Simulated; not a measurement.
# Th4S8, a composed functional: a self-consistent calculation at fixed positions

Program: an electronic-structure code (development build), plane waves with its own PAW datasets. The cell matches entry 9009200 of the Crystallography Open Database, at 1.026 times its volume per atom.

## Input

Lengths are in Å, energies in eV and positions fractional. Keys for the starting density, mixing and convergence are left out.

```yaml
crystal:
  lattice:
    - [8.691957, 0.0, 0.0]
    - [0.0, 7.326179, 0.0]
    - [0.0, 0.0, 4.304117]
  atoms:
    - { symbol: Th, position: [0.125, 0.25, 0.25] }
    - { symbol: Th, position: [0.875, 0.75, 0.75] }
    - { symbol: Th, position: [0.625, 0.25, 0.75] }
    - { symbol: Th, position: [0.375, 0.75, 0.25] }
    - { symbol: S, position: [0.068, 0.85, 0.25] }
    - { symbol: S, position: [0.932, 0.15, 0.75] }
    - { symbol: S, position: [0.568, 0.65, 0.75] }
    - { symbol: S, position: [0.432, 0.35, 0.25] }
    - { symbol: S, position: [0.82, 0.465, 0.25] }
    - { symbol: S, position: [0.18, 0.535, 0.75] }
    - { symbol: S, position: [0.32, 0.035, 0.75] }
    - { symbol: S, position: [0.68, 0.965, 0.25] }
kpoints:
  mp_grid: { grid: [2, 3, 4], shift: [0.0, 0.5, 0.5] }
magnetization:
  spin_polarized: false
scf:
  occupations: { method: gaussian, width: 0.035 }
  lower_state_search: "off"
hamiltonian:
  pseudopotentials: { kind: paw }
  xc:
    exchange: { pbe: { weight: 1.0, kappa: 0.614, mu: 0.1741 } }
    correlation: pbesol
basis:
  ecutwfc: 420
```

## Result

- Free energy: -59794.1915 eV per cell, -4982.8493 eV per atom (its zero depends on the PAW datasets)
- Energy extrapolated to zero smearing: -59794.1915 eV per cell
- Valence electrons: 96
- k-points at the start of the run: 8
- Spin: not polarised

Electrons near each atom are the smooth valence density's integral over a sphere (radii in Å: Th 1.40, S 1.32). The spheres may overlap, only waves up to 11 Å⁻¹ are summed, and the values aren't ionic charges.

| Atom | Electrons |
|---|---|
| Th 1 | 8.46 |
| Th 2 | 8.46 |
| Th 3 | 8.46 |
| Th 4 | 8.46 |
| S 5 | 5.48 |
| S 6 | 5.48 |
| S 7 | 5.48 |
| S 8 | 5.48 |
| S 9 | 5.31 |
| S 10 | 5.31 |
| S 11 | 5.31 |
| S 12 | 5.31 |

Long-wave Fourier components of the smooth valence density, as its integral over the cell times exp(-iG·r), in electrons:

| h k l | d, Å | Re | Im |
|---|---|---|---|
| 1 1 0 | 5.602 | 2.34 | 0.00 |
| 1 -1 0 | 5.602 | 2.34 | 0.00 |
| 2 0 0 | 4.346 | 0.46 | 0.00 |
| 1 0 1 | 3.857 | -8.83 | 0.00 |
| 1 0 -1 | 3.857 | 8.83 | 0.00 |
| 2 1 0 | 3.738 | -10.6 | 0.00 |
| 2 -1 0 | 3.738 | 10.6 | 0.00 |
| 0 2 0 | 3.663 | -13.0 | 0.00 |
| 1 1 1 | 3.413 | -5.16 | 0.00 |
| 1 1 -1 | 3.413 | 5.16 | 0.00 |
| 1 -1 1 | 3.413 | 5.16 | 0.00 |
| 1 -1 -1 | 3.413 | -5.16 | 0.00 |
| 1 2 0 | 3.376 | 0.23 | 0.00 |
| 1 -2 0 | 3.376 | -0.23 | 0.00 |

This state isn't known to be the ground state.
